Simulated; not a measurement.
# Ho4Tl4, PBE: a self-consistent calculation at fixed positions

Program: an electronic-structure code (development build), plane waves with its own PAW datasets. The cell is strained, with displaced atoms. It was generated, and needn't be a real material.

## Input

Lengths are in Å, energies in eV and positions fractional. Keys for the starting density, mixing and convergence are left out.

```yaml
crystal:
  lattice:
    - [3.606893, -0.104025, -3.719731]
    - [-0.112925, 7.887137, 0.095126]
    - [3.733397, -0.0089, 3.846234]
  atoms:
    - { symbol: Ho, position: [0.948408, 0.998235, 0.965056] }
    - { symbol: Ho, position: [0.924328, 0.479109, 0.999496] }
    - { symbol: Ho, position: [0.479572, 0.984081, 0.499666] }
    - { symbol: Ho, position: [0.530128, 0.476344, 0.505489] }
    - { symbol: Tl, position: [0.87371, 0.237141, 0.450658] }
    - { symbol: Tl, position: [0.942157, 0.734928, 0.473383] }
    - { symbol: Tl, position: [0.491253, 0.214677, 0.883139] }
    - { symbol: Tl, position: [0.436752, 0.731133, 0.018656] }
kpoints:
  mp_grid: { grid: [4, 3, 4], shift: [0.5, 0.0, 0.5] }
magnetization:
  spin_polarized: false
scf:
  occupations: { method: fermi_dirac }
  lower_state_search: "off"
hamiltonian:
  pseudopotentials: { kind: paw }
  xc: pbe
basis:
  ecutwfc: 420
```

## Result

- Free energy: -91045.8349 eV per cell, -11380.7294 eV per atom (its zero depends on the PAW datasets)
- Energy extrapolated to zero smearing: -91044.4966 eV per cell
- Valence electrons: 136
- k-points at the start of the run: 24
- Spin: not polarised

Electrons near each atom are the smooth valence density's integral over a sphere (radii in Å: Ho 1.40, Tl 1.40). The spheres may overlap, only waves up to 11 Å⁻¹ are summed, and the values aren't ionic charges.

| Atom | Electrons |
|---|---|
| Ho 1 | 18.95 |
| Ho 2 | 18.96 |
| Ho 3 | 19.05 |
| Ho 4 | 19.09 |
| Tl 5 | 11.55 |
| Tl 6 | 11.41 |
| Tl 7 | 11.54 |
| Tl 8 | 11.37 |

Long-wave Fourier components of the smooth valence density, as its integral over the cell times exp(-iG·r), in electrons:

| h k l | d, Å | Re | Im |
|---|---|---|---|
| 0 1 0 | 7.883 | 1.31 | -3.06 |
| 0 0 1 | 5.358 | -2.58 | 5.40 |
| 1 0 0 | 5.176 | -5.39 | 21.3 |
| 0 1 -1 | 4.440 | -5.86 | -3.46 |
| 0 1 1 | 4.423 | 6.31 | 5.47 |
| 1 -1 0 | 4.406 | -8.67 | -8.75 |
| 1 1 0 | 4.252 | 7.49 | -5.13 |
| 0 2 0 | 3.941 | 27.9 | 3.30 |
| 1 0 -1 | 3.780 | 29.8 | 3.75 |
| 1 0 1 | 3.667 | 31.8 | -6.54 |
| 1 -1 -1 | 3.443 | -5.52 | 4.24 |
| 1 1 -1 | 3.375 | 8.28 | -3.38 |
| 1 -1 1 | 3.364 | 6.14 | 12.4 |
| 1 1 1 | 3.287 | -5.96 | -2.59 |

This state isn't known to be the ground state.
